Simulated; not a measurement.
# Cu2ZnS4, PBE with spin-orbit coupling: a self-consistent calculation at fixed positions

Program: an electronic-structure code (development build), plane waves with its own PAW datasets. The cell is a crystal's, with a point defect. It was generated, and needn't be a real material.

## Input

Lengths are in Å, energies in eV and positions fractional. Keys for the starting density, mixing and convergence are left out.

```yaml
crystal:
  lattice:
    - [0.000664, 5.422077, -0.00148]
    - [5.423797, 0.000664, -0.000723]
    - [2.712953, 2.712848, -5.415215]
  atoms:
    - { symbol: Cu, position: [0.995666, 0.006912, 0.007122], spin: 1, spin_axis: [0.40879, 0.40877, -0.81596] }
    - { symbol: Cu, position: [0.720219, 0.241709, 0.506488], spin: 1, spin_axis: [0.40879, 0.40877, -0.81596] }
    - { symbol: Zn, position: [0.232586, 0.75037, 0.506701] }
    - { symbol: S, position: [0.363307, 0.911664, 0.742135] }
    - { symbol: S, position: [0.112856, 0.126476, 0.248056] }
    - { symbol: S, position: [0.892548, 0.393754, 0.739185] }
    - { symbol: S, position: [0.612986, 0.634733, 0.279122] }
kpoints:
  mp_grid: { grid: [4, 4, 4], shift: [0.0, 0.0, 0.0] }
magnetization:
  noncollinear: true
  spin_orbit: true
scf:
  occupations: { method: fermi_dirac }
hamiltonian:
  pseudopotentials: { kind: paw_fr }
  xc: pbe
total_charge: 2
basis:
  ecutwfc: 420
```

## Result

- Free energy: -20186.6421 eV per cell, -2883.8060 eV per atom (its zero depends on the PAW datasets)
- Energy extrapolated to zero smearing: -20186.5187 eV per cell
- Valence electrons: 72
- k-points at the start of the run: 64
- Spin: spinor wavefunctions, with every site's spin moment under 0.01 μB

Electrons near each atom are the smooth valence density's integral over a sphere (radii in Å: Cu 1.40, Zn 1.40, S 1.32). The spheres may overlap, only waves up to 11 Å⁻¹ are summed, and the values aren't ionic charges.

| Atom | Electrons |
|---|---|
| Cu 1 | 18.41 |
| Cu 2 | 18.45 |
| Zn 3 | 11.45 |
| S 4 | 5.06 |
| S 5 | 4.98 |
| S 6 | 5.00 |
| S 7 | 5.01 |

Long-wave Fourier components of the smooth valence density, as its integral over the cell times exp(-iG·r), in electrons:

| h k l | d, Å | Re | Im |
|---|---|---|---|
| 0 0 1 | 5.414 | -11.7 | 0.43 |
| 0 1 1 | 4.850 | 17.2 | 4.70 |
| 1 0 1 | 4.849 | 19.6 | -6.89 |
| 0 1 0 | 4.849 | 18.1 | -7.63 |
| 1 0 0 | 4.847 | 15.3 | 6.33 |
| 1 1 1 | 3.835 | -9.06 | -5.37 |
| 1 -1 0 | 3.834 | -9.07 | -2.37 |
| 1 1 2 | 3.130 | 38.7 | 11.5 |
| 1 -1 1 | 3.129 | 39.1 | -8.16 |
| 1 -1 -1 | 3.129 | 35.9 | 16.0 |
| 1 1 0 | 3.129 | 36.6 | -6.41 |
| 1 0 2 | 3.005 | 12.0 | 4.65 |
| 0 1 2 | 3.005 | 13.4 | -8.27 |
| 0 1 -1 | 3.005 | 13.4 | 5.62 |

This state isn't known to be the ground state.
